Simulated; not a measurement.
# NaI2Ag, r2SCAN: a self-consistent calculation at fixed positions

Program: an electronic-structure code (development build), plane waves with its own PAW datasets. The system is an isolated atom, molecule or cluster in a periodic box.

## Input

Lengths are in Å, energies in eV and positions fractional. Keys for the starting density, mixing and convergence are left out.

```yaml
crystal:
  lattice:
    - [8.67797, 0.0, 0.0]
    - [0.0, 11.671527, 0.0]
    - [0.0, 0.0, 11.464712]
  atoms:
    - { symbol: Na, position: [0.476173545, 0.686908286, 0.463051219] }
    - { symbol: I, position: [0.543451681, 0.403450458, 0.31873966] }
    - { symbol: Ag, position: [0.578904028, 0.313091714, 0.515585724] }
    - { symbol: I, position: [0.421095972, 0.437449924, 0.68126034] }
kpoints:
  mp_grid: { grid: [1, 1, 1], shift: [0.0, 0.0, 0.0] }
magnetization:
  spin_polarized: false
scf:
  occupations: { method: fermi_dirac }
  lower_state_search: "off"
hamiltonian:
  pseudopotentials: { kind: paw }
  xc: r2scan
basis:
  ecutwfc: 500
```

## Result

- Free energy: -24148.9184 eV per cell, -6037.2296 eV per atom (its zero depends on the PAW datasets)
- Energy extrapolated to zero smearing: -24148.9184 eV per cell
- Valence electrons: 62
- k-points at the start of the run: 1
- Spin: not polarised

Electrons near each atom are the smooth valence density's integral over a sphere (radii in Å: Na 1.40, I 1.40, Ag 1.40). The spheres may overlap, only waves up to 11 Å⁻¹ are summed, and the values aren't ionic charges.

| Atom | Electrons |
|---|---|
| Na 1 | 8.01 |
| I 2 | 15.14 |
| Ag 3 | 18.02 |
| I 4 | 15.09 |

Long-wave Fourier components of the smooth valence density, as its integral over the cell times exp(-iG·r), in electrons:

| h k l | d, Å | Re | Im |
|---|---|---|---|
| 0 1 0 | 11.671 | -39.5 | -25.3 |
| 0 0 1 | 11.465 | -40.0 | -0.06 |
| 1 0 0 | 8.678 | -53.3 | 3.95 |
| 0 1 1 | 8.179 | 22.2 | 14.0 |
| 0 1 -1 | 8.179 | 21.1 | 16.9 |
| 1 1 0 | 6.964 | 42.0 | 21.2 |
| 1 -1 0 | 6.964 | 25.6 | -19.9 |
| 1 0 1 | 6.919 | 44.1 | -4.24 |
| 1 0 -1 | 6.919 | 25.3 | -7.10 |
| 1 1 1 | 5.952 | -35.4 | -14.8 |
| 1 1 -1 | 5.952 | -18.2 | -7.08 |
| 1 -1 1 | 5.952 | -18.9 | 17.7 |
| 1 -1 -1 | 5.952 | -2.08 | 9.25 |
| 0 2 0 | 5.836 | -1.36 | 30.5 |

This state isn't known to be the ground state.
